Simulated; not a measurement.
# InAu2Ce, PBE: a self-consistent calculation at fixed positions

Program: an electronic-structure code (development build), plane waves with its own PAW datasets. The cell is a known structure type with other elements put in, then strained and with its atoms displaced. It was generated, and needn't be a real material.

## Input

Lengths are in Å, energies in eV and positions fractional. Keys for the starting density, mixing and convergence are left out.

```yaml
crystal:
  lattice:
    - [0.008067, 3.530021, 3.548248]
    - [3.548023, 0.013866, 3.542448]
    - [3.557479, 3.533677, 0.00441]
  atoms:
    - { symbol: In, position: [0.486278, 0.499335, 0.516014] }
    - { symbol: Au, position: [0.261708, 0.220257, 0.27154] }
    - { symbol: Au, position: [0.760009, 0.732778, 0.752719] }
    - { symbol: Ce, position: [0.989287, 0.003665, 0.008028] }
kpoints:
  mp_grid: { grid: [5, 5, 5], shift: [0.0, 0.5, 0.5] }
magnetization:
  spin_polarized: false
scf:
  occupations: { method: fermi_dirac, width: 0.0353 }
  lower_state_search: "off"
hamiltonian:
  pseudopotentials: { kind: paw }
  xc: pbe
basis:
  ecutwfc: 420
```

## Result

- Free energy: -38474.5966 eV per cell, -9618.6492 eV per atom (its zero depends on the PAW datasets)
- Energy extrapolated to zero smearing: -38474.5853 eV per cell
- Valence electrons: 63
- k-points at the start of the run: 63
- Spin: not polarised

Electrons near each atom are the smooth valence density's integral over a sphere (radii in Å: In 1.40, Au 1.40, Ce 1.40). The spheres may overlap, only waves up to 11 Å⁻¹ are summed, and the values aren't ionic charges.

| Atom | Electrons |
|---|---|
| In 1 | 11.44 |
| Au 2 | 17.89 |
| Au 3 | 17.88 |
| Ce 4 | 9.36 |

Long-wave Fourier components of the smooth valence density, as its integral over the cell times exp(-iG·r), in electrons:

| h k l | d, Å | Re | Im |
|---|---|---|---|
| 1 1 1 | 4.096 | -1.82 | 0.06 |
| 0 0 1 | 4.090 | -4.22 | 0.73 |
| 1 0 0 | 4.084 | -2.69 | -0.33 |
| 0 1 0 | 4.075 | -1.44 | -0.04 |
| 0 1 1 | 3.549 | -12.2 | -3.18 |
| 1 1 0 | 3.543 | -12.2 | -1.08 |
| 1 0 1 | 3.525 | -11.9 | 3.81 |
| 1 0 -1 | 2.508 | 28.7 | 1.68 |
| 1 1 2 | 2.507 | 28.7 | -2.29 |
| 1 2 1 | 2.507 | 28.6 | 2.80 |
| 2 1 1 | 2.502 | 28.7 | -0.60 |
| 0 1 -1 | 2.495 | 28.1 | 5.02 |
| 1 -1 0 | 2.495 | 28.2 | -3.36 |
| 1 2 2 | 2.142 | -3.90 | 0.33 |

This state isn't known to be the ground state.
